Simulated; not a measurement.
# Fe2Cl2O2, a composed functional: a self-consistent calculation at fixed positions

Program: an electronic-structure code (development build), plane waves with its own PAW datasets. The cell is strained, with displaced atoms. It was generated, and needn't be a real material.

## Input

Lengths are in Å, energies in eV and positions fractional. Keys for the starting density, mixing and convergence are left out.

```yaml
crystal:
  lattice:
    - [3.851385, -0.016392, -0.119901]
    - [-0.03344, 7.696478, -0.237163]
    - [-0.105512, -0.102306, 3.383539]
  atoms:
    - { symbol: Fe, position: [0.974278, 0.112986, 0.508329], spin: 4.0 }
    - { symbol: Fe, position: [0.51795, 0.880954, 0.996341], spin: 4.0 }
    - { symbol: Cl, position: [0.039098, 0.295431, 0.06319], spin: 0.0 }
    - { symbol: Cl, position: [0.506361, 0.700414, 0.470475], spin: 0.0 }
    - { symbol: O, position: [0.018868, 0.893146, 0.972331], spin: 0.0 }
    - { symbol: O, position: [0.516219, 0.096127, 0.485715], spin: 0.0 }
kpoints:
  mp_grid: { grid: [5, 3, 5], shift: [0, 0, 0] }
magnetization:
  spin_polarized: true
scf:
  occupations: { method: fermi_dirac }
hamiltonian:
  pseudopotentials: { kind: paw }
  xc:
    exchange: pbe
    correlation: pbe
    exx: { coeff: 0.339, omega: 0.203 }
basis:
  ecutwfc: 420
```

## Result

- Free energy: -12254.7646 eV per cell, -2042.4608 eV per atom (its zero depends on the PAW datasets)
- Energy extrapolated to zero smearing: -12254.7646 eV per cell
- Valence electrons: 58
- k-points at the start of the run: 38
- Spin: collinear
- Total spin moment of the cell: about 10.0 μB

Electrons near each atom are the smooth valence density's integral over a sphere (radii in Å: Fe 1.40, Cl 1.28, O 0.95). The spheres may overlap, only waves up to 11 Å⁻¹ are summed, and the values aren't ionic charges. The spin moments are the program's own, from other spheres that don't overlap.

| Atom | Electrons | Spin moment, μB |
|---|---|---|
| Fe 1 | 15.86 | 3.77 |
| Fe 2 | 15.71 | 3.96 |
| Cl 3 | 6.40 | 0.18 |
| Cl 4 | 6.42 | 0.19 |
| O 5 | 5.72 | 0.42 |
| O 6 | 5.76 | 0.41 |

Long-wave Fourier components of the smooth valence density, as its integral over the cell times exp(-iG·r), in electrons:

| h k l | d, Å | Re | Im |
|---|---|---|---|
| 0 1 0 | 7.685 | 27.7 | 0.69 |
| 1 0 0 | 3.846 | -0.19 | 2.43 |
| 0 2 0 | 3.843 | -1.97 | 0.11 |
| 1 -1 0 | 3.455 | 0.31 | 20.3 |
| 1 1 0 | 3.423 | 0.07 | -15.0 |
| 0 0 1 | 3.374 | -0.30 | -1.08 |
| 0 1 -1 | 3.162 | 0.93 | 12.2 |
| 0 1 1 | 3.022 | -1.59 | 15.1 |
| 1 -2 0 | 2.734 | -1.62 | 10.4 |
| 1 2 0 | 2.703 | 2.07 | -8.55 |
| 1 0 -1 | 2.619 | -6.62 | -2.97 |
| 0 2 -1 | 2.616 | -0.78 | 29.6 |
| 0 3 0 | 2.562 | -10.3 | -0.79 |
| 1 1 -1 | 2.510 | -11.0 | -2.35 |

This state isn't known to be the ground state.
